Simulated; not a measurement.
# K2Cl2, a composed functional: a self-consistent calculation at fixed positions

Program: an electronic-structure code (development build), plane waves with its own PAW datasets. The cell is strained, with displaced atoms. It was generated, and needn't be a real material.

## Input

Lengths are in Å, energies in eV and positions fractional. Keys for the starting density, mixing and convergence are left out.

```yaml
crystal:
  lattice:
    - [3.616864, -0.005169, -3.62987]
    - [-0.001898, 3.614401, 0.003272]
    - [3.615519, 0.001374, 3.628524]
  atoms:
    - { symbol: K, position: [0.971597, 0.995555, 0.983972] }
    - { symbol: K, position: [0.536168, 0.930406, 0.491182] }
    - { symbol: Cl, position: [0.055952, 0.495836, 0.522121] }
    - { symbol: Cl, position: [0.538883, 0.529359, 0.044092] }
kpoints:
  mp_grid: { grid: [2, 3, 2], shift: [0, 0, 0] }
magnetization:
  spin_polarized: false
scf:
  occupations: { method: fermi_dirac, width: 0.0264 }
hamiltonian:
  pseudopotentials: { kind: paw }
  xc:
    exchange: pbe
    correlation: pbe
    exx: [{ coeff: 0.364, omega: 0.832 }, { coeff: 0.056 }]
basis:
  ecutwfc: 420
```

## Result

The hybrid ran on the mesh above. Its free energy and density were then corrected to a 4×5×4 mesh, by adding the change that a PBE run showed between the two meshes.

- Free energy: -5245.2088 eV per cell, -1311.3022 eV per atom (its zero depends on the PAW datasets)
- Valence electrons: 32
- k-points at the start of the run: 8
- Spin: not polarised

Electrons near each atom are the smooth valence density's integral over a sphere (radii in Å: K 1.40, Cl 1.28). The spheres may overlap, only waves up to 11 Å⁻¹ are summed, and the values aren't ionic charges.

| Atom | Electrons |
|---|---|
| K 1 | 7.89 |
| K 2 | 7.90 |
| Cl 3 | 6.28 |
| Cl 4 | 6.31 |

Long-wave Fourier components of the smooth valence density, as its integral over the cell times exp(-iG·r), in electrons:

| h k l | d, Å | Re | Im |
|---|---|---|---|
| 1 0 0 | 5.124 | -0.10 | 2.26 |
| 0 0 1 | 5.122 | -0.19 | -0.45 |
| 1 0 -1 | 3.629 | 2.55 | -0.38 |
| 1 0 1 | 3.616 | 3.54 | 5.00 |
| 0 1 0 | 3.614 | 2.23 | 3.36 |
| 1 -1 0 | 2.956 | 1.25 | 4.90 |
| 0 1 1 | 2.954 | 0.89 | -0.55 |
| 0 1 -1 | 2.953 | 0.30 | -1.96 |
| 1 1 0 | 2.951 | -0.14 | -0.38 |
| 1 -1 -1 | 2.563 | 12.8 | -2.66 |
| 2 0 0 | 2.562 | 12.3 | -3.44 |
| 0 0 2 | 2.561 | 13.4 | -0.86 |
| 1 1 -1 | 2.559 | 13.8 | 0.19 |
| 1 -1 1 | 2.558 | 12.6 | -3.63 |

This state isn't known to be the ground state.
